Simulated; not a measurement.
# YO6Sr2Mo, a composed functional: a self-consistent calculation at fixed positions

Program: an electronic-structure code (development build), plane waves with its own PAW datasets. The cell is a known structure type with other elements put in, at an estimated volume. It was generated, and needn't be a real material.

## Input

Lengths are in Å, energies in eV and positions fractional. Keys for the starting density, mixing and convergence are left out.

```yaml
crystal:
  lattice:
    - [0.0, 4.06686939, 4.06686939]
    - [4.06686939, 0.0, 4.06686939]
    - [4.06686939, 4.06686939, 0.0]
  atoms:
    - { symbol: "Y", position: [0.0, 0.0, 0.0] }
    - { symbol: O, position: [0.7335, 0.2665, 0.2665] }
    - { symbol: O, position: [0.2665, 0.7335, 0.2665] }
    - { symbol: O, position: [0.2665, 0.7335, 0.7335] }
    - { symbol: O, position: [0.7335, 0.2665, 0.7335] }
    - { symbol: O, position: [0.2665, 0.2665, 0.7335] }
    - { symbol: O, position: [0.7335, 0.7335, 0.2665] }
    - { symbol: Sr, position: [0.25, 0.25, 0.25] }
    - { symbol: Sr, position: [0.75, 0.75, 0.75] }
    - { symbol: Mo, position: [0.5, 0.5, 0.5] }
kpoints:
  mp_grid: { grid: [4, 4, 4], shift: [0.0, 0.0, 0.0] }
magnetization:
  spin_polarized: false
scf:
  occupations: { method: fermi_dirac }
  lower_state_search: "off"
hamiltonian:
  pseudopotentials: { kind: paw }
  xc:
    exchange: { pbe: { weight: 1.0, kappa: 1.134, mu: 0.103 } }
    correlation: pbe
basis:
  ecutwfc: 420
```

## Result

- Free energy: -18956.9428 eV per cell, -1895.6943 eV per atom (its zero depends on the PAW datasets)
- Energy extrapolated to zero smearing: -18956.8863 eV per cell
- Valence electrons: 81
- k-points at the start of the run: 8
- Spin: not polarised

Electrons near each atom are the smooth valence density's integral over a sphere (radii in Å: Y 1.40, O 0.95, Sr 1.40, Mo 1.40). The spheres may overlap, only waves up to 11 Å⁻¹ are summed, and the values aren't ionic charges.

| Atom | Electrons |
|---|---|
| Y 1 | 9.47 |
| O 2 | 5.74 |
| O 3 | 5.74 |
| O 4 | 5.74 |
| O 5 | 5.74 |
| O 6 | 5.74 |
| O 7 | 5.74 |
| Sr 8 | 7.99 |
| Sr 9 | 7.99 |
| Mo 10 | 14.14 |

Long-wave Fourier components of the smooth valence density, as the integral over the cell of the density times exp(-iG·r), in electrons:

| h k l | d, Å | Re | Im |
|---|---|---|---|
| 0 0 1 | 4.696 | -6.05 | 0.00 |
| 0 1 0 | 4.696 | -6.05 | 0.00 |
| 1 0 0 | 4.696 | -6.05 | 0.00 |
| 1 1 1 | 4.696 | -6.05 | 0.00 |
| 0 1 1 | 4.067 | 15.0 | 0.00 |
| 1 0 1 | 4.067 | 15.0 | 0.00 |
| 1 1 0 | 4.067 | 15.0 | 0.00 |
| 0 1 -1 | 2.876 | 12.6 | 0.00 |
| 1 0 -1 | 2.876 | 12.6 | 0.00 |
| 1 1 2 | 2.876 | 12.6 | 0.00 |
| 1 2 1 | 2.876 | 12.6 | 0.00 |
| 1 -1 0 | 2.876 | 12.6 | 0.00 |
| 2 1 1 | 2.876 | 12.6 | 0.00 |
| 1 1 -1 | 2.452 | -1.09 | 0.00 |

This state isn't known to be the ground state.
